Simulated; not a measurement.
# S4GaInCd, r2SCAN: a self-consistent calculation at fixed positions

Program: an electronic-structure code (development build), plane waves with its own PAW datasets. The cell is disordered. It was generated, and needn't be a real material.

## Input

Lengths are in Å, energies in eV and positions fractional. Keys for the starting density, mixing and convergence are left out.

```yaml
crystal:
  lattice:
    - [4.991164, 0.342251, 0.615763]
    - [0.649919, 5.226254, 0.921073]
    - [-0.397664, -0.860129, 6.877465]
  atoms:
    - { symbol: S, position: [0.352163, 0.732304, 0.693506] }
    - { symbol: S, position: [0.057579, 0.635816, 0.02527] }
    - { symbol: Ga, position: [0.133193, 0.329499, 0.536539] }
    - { symbol: In, position: [0.815109, 0.90037, 0.463136] }
    - { symbol: Cd, position: [0.583563, 0.459095, 0.237279] }
    - { symbol: S, position: [0.285029, 0.070055, 0.997482] }
    - { symbol: S, position: [0.707979, 0.274817, 0.823662] }
kpoints:
  mp_grid: { grid: [4, 4, 3], shift: [0.0, 0.5, 0.5] }
magnetization:
  spin_polarized: false
scf:
  occupations: { method: fermi_dirac }
  lower_state_search: "off"
hamiltonian:
  pseudopotentials: { kind: paw }
  xc: r2scan
basis:
  ecutwfc: 500
```

## Result

- Free energy: -21289.7536 eV per cell, -3041.3934 eV per atom (its zero depends on the PAW datasets)
- Energy extrapolated to zero smearing: -21289.6619 eV per cell
- Valence electrons: 70
- k-points at the start of the run: 24
- Spin: not polarised

Electrons near each atom are the smooth valence density's integral over a sphere (radii in Å: S 1.32, Ga 1.40, In 1.40, Cd 1.40). The spheres may overlap, only waves up to 11 Å⁻¹ are summed, and the values aren't ionic charges.

| Atom | Electrons |
|---|---|
| S 1 | 4.95 |
| S 2 | 4.93 |
| Ga 3 | 11.55 |
| In 4 | 11.23 |
| Cd 5 | 18.46 |
| S 6 | 4.85 |
| S 7 | 4.94 |

Long-wave Fourier components of the smooth valence density, as the integral over the cell of the density times exp(-iG·r), in electrons:

| h k l | d, Å | Re | Im |
|---|---|---|---|
| 0 0 1 | 6.928 | -10.4 | -9.44 |
| 0 1 0 | 5.227 | -13.6 | -6.53 |
| 1 0 0 | 4.925 | -3.77 | 4.64 |
| 0 1 1 | 4.238 | -3.35 | 13.5 |
| 0 1 -1 | 4.111 | -2.54 | -10.5 |
| 1 0 1 | 4.109 | 2.60 | 8.21 |
| 1 1 0 | 4.022 | 6.51 | 1.57 |
| 1 0 -1 | 3.926 | -19.0 | -12.9 |
| 1 1 1 | 3.579 | 9.77 | -15.3 |
| 0 0 2 | 3.464 | 3.60 | -3.24 |
| 1 1 -1 | 3.386 | 9.04 | 5.33 |
| 1 -1 0 | 3.265 | 13.3 | -0.34 |
| 1 -1 1 | 2.967 | -21.6 | -30.8 |
| 1 -1 -1 | 2.939 | 0.95 | -3.63 |

This state isn't known to be the ground state.
